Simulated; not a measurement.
# HgY, r2SCAN +U: a self-consistent calculation at fixed positions

Program: an electronic-structure code (development build), plane waves with its own PAW datasets. The cell is a crystal's, with a point defect. It was generated, and needn't be a real material.

## Input

Lengths are in Å, energies in eV and positions fractional. Keys for the starting density, mixing and convergence are left out.

```yaml
crystal:
  lattice:
    - [3.692518, -0.056243, -0.006981]
    - [-0.056243, 3.809893, 0.064837]
    - [-0.006981, 0.064837, 3.850514]
  atoms:
    - { symbol: Hg, position: [0.60555, 0.477602, 0.528522] }
    - { symbol: "Y", position: [0.96705, 0.836889, 0.983826] }
kpoints:
  mp_grid: { grid: [5, 5, 5], shift: [0.5, 0.5, 0.5] }
magnetization:
  spin_polarized: false
scf:
  occupations: { method: fermi_dirac, width: 0.1217 }
  lower_state_search: "off"
hamiltonian:
  pseudopotentials: { kind: paw }
  xc: r2scan
  hubbard:
    projectors: all-electron-ortho-atomic
    sites: [{ species: Hg, l: d, u_eff: 3.27 }]
basis:
  ecutwfc: 500
```

## Result

- Free energy: -17687.6519 eV per cell, -8843.8260 eV per atom (its zero depends on the PAW datasets)
- Energy extrapolated to zero smearing: -17687.6122 eV per cell
- Valence electrons: 31
- k-points at the start of the run: 63
- Spin: not polarised

Electrons near each atom are the smooth valence density's integral over a sphere (radii in Å: Hg 1.40, Y 1.40). The spheres may overlap, only waves up to 11 Å⁻¹ are summed, and the values aren't ionic charges.

| Atom | Electrons |
|---|---|
| Hg 1 | 18.81 |
| Y 2 | 8.88 |

Eigenvalues of the Hubbard occupation matrices (for one spin):

- Hg 1 5d: 0.98 0.98 0.98 0.99 0.99

Long-wave Fourier components of the smooth valence density, as its integral over the cell times exp(-iG·r), in electrons:

| h k l | d, Å | Re | Im |
|---|---|---|---|
| 0 0 1 | 3.849 | -8.05 | 3.34 |
| 0 1 0 | 3.807 | -11.3 | 3.57 |
| 1 0 0 | 3.691 | -5.22 | 10.3 |
| 0 1 1 | 2.753 | 13.5 | 3.73 |
| 1 -1 0 | 2.691 | 10.9 | -11.4 |
| 1 0 -1 | 2.668 | 14.4 | -4.75 |
| 0 1 -1 | 2.662 | 13.3 | 7.06 |
| 1 0 1 | 2.660 | 11.7 | -6.98 |
| 1 1 0 | 2.611 | 10.9 | -1.41 |
| 1 -1 -1 | 2.233 | -5.15 | 2.44 |
| 1 1 1 | 2.182 | -5.77 | 9.03 |
| 1 -1 1 | 2.179 | -2.25 | 5.01 |
| 1 1 -1 | 2.140 | -6.54 | 5.90 |
| 0 0 2 | 1.924 | 9.36 | -2.02 |

This state isn't known to be the ground state.
